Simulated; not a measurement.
# O3LaV, LDA with spin-orbit coupling: a self-consistent calculation at fixed positions

Program: an electronic-structure code (development build), plane waves with its own PAW datasets. The cell is strained, with displaced atoms. It was generated, and needn't be a real material.

## Input

Lengths are in Å, energies in eV and positions fractional. Keys for the starting density, mixing and convergence are left out.

```yaml
crystal:
  lattice:
    - [3.937278, 0.04488, -0.175727]
    - [0.04488, 3.936176, -0.040191]
    - [-0.175727, -0.040191, 4.019789]
  atoms:
    - { symbol: O, position: [0.549482, 0.425235, 0.947219] }
    - { symbol: O, position: [0.03196, 0.517615, 0.481772] }
    - { symbol: O, position: [0.471631, 0.966902, 0.511842] }
    - { symbol: La, position: [0.068865, 0.009842, 0.012345] }
    - { symbol: V, position: [0.478378, 0.545945, 0.516967], spin: 2, spin_axis: [-0.12661, 0.30298, 0.94455] }
kpoints:
  mp_grid: { grid: [5, 5, 5], shift: [0.0, 0.5, 0.5] }
magnetization:
  noncollinear: true
  spin_orbit: true
scf:
  occupations: { method: fermi_dirac }
hamiltonian:
  pseudopotentials: { kind: paw_fr }
  xc: lda
basis:
  ecutwfc: 420
```

## Result

- Free energy: -10613.0054 eV per cell, -2122.6011 eV per atom (its zero depends on the PAW datasets)
- Energy extrapolated to zero smearing: -10612.9432 eV per cell
- Valence electrons: 42
- k-points at the start of the run: 125
- Spin: spinor wavefunctions
- Total spin moment of the cell: about (-0.2, 0.4, 1.4) μB

Electrons near each atom are the smooth valence density's integral over a sphere (radii in Å: O 0.95, La 1.40, V 1.40). The spheres may overlap, only waves up to 11 Å⁻¹ are summed, and the values aren't ionic charges. The spin moments are the program's own, under a smooth weight round each atom that overlaps its neighbours', so an atom can show some of a neighbour's spin and they needn't add up to the total.

| Atom | Electrons | Spin moment (x, y, z), μB |
|---|---|---|
| O 1 | 5.68 | -0.02, 0.04, 0.14 |
| O 2 | 5.72 | -0.02, 0.05, 0.15 |
| O 3 | 5.81 | -0.02, 0.06, 0.18 |
| La 4 | 8.19 | -0.01, 0.03, 0.09 |
| V 5 | 14.21 | -0.12, 0.30, 0.94 |

Long-wave Fourier components of the smooth valence density, as its integral over the cell times exp(-iG·r), in electrons:

| h k l | d, Å | Re | Im |
|---|---|---|---|
| 0 0 1 | 4.007 | -9.21 | 2.05 |
| 0 1 0 | 3.935 | -8.19 | 1.71 |
| 1 0 0 | 3.925 | -9.24 | -4.16 |
| 1 0 -1 | 2.936 | 8.12 | 5.78 |
| 0 1 -1 | 2.834 | 7.29 | -4.19 |
| 1 1 0 | 2.809 | 7.16 | -2.55 |
| 0 1 1 | 2.782 | 7.79 | -7.18 |
| 1 -1 0 | 2.749 | 4.86 | -0.51 |
| 1 0 1 | 2.689 | 6.36 | -0.68 |
| 1 1 -1 | 2.388 | 5.81 | -1.24 |
| 1 -1 -1 | 2.320 | 5.24 | -7.97 |
| 1 1 1 | 2.222 | 5.23 | 2.58 |
| 1 -1 1 | 2.218 | 5.70 | -4.73 |
| 0 0 2 | 2.004 | 15.3 | 0.68 |

This state isn't known to be the ground state.
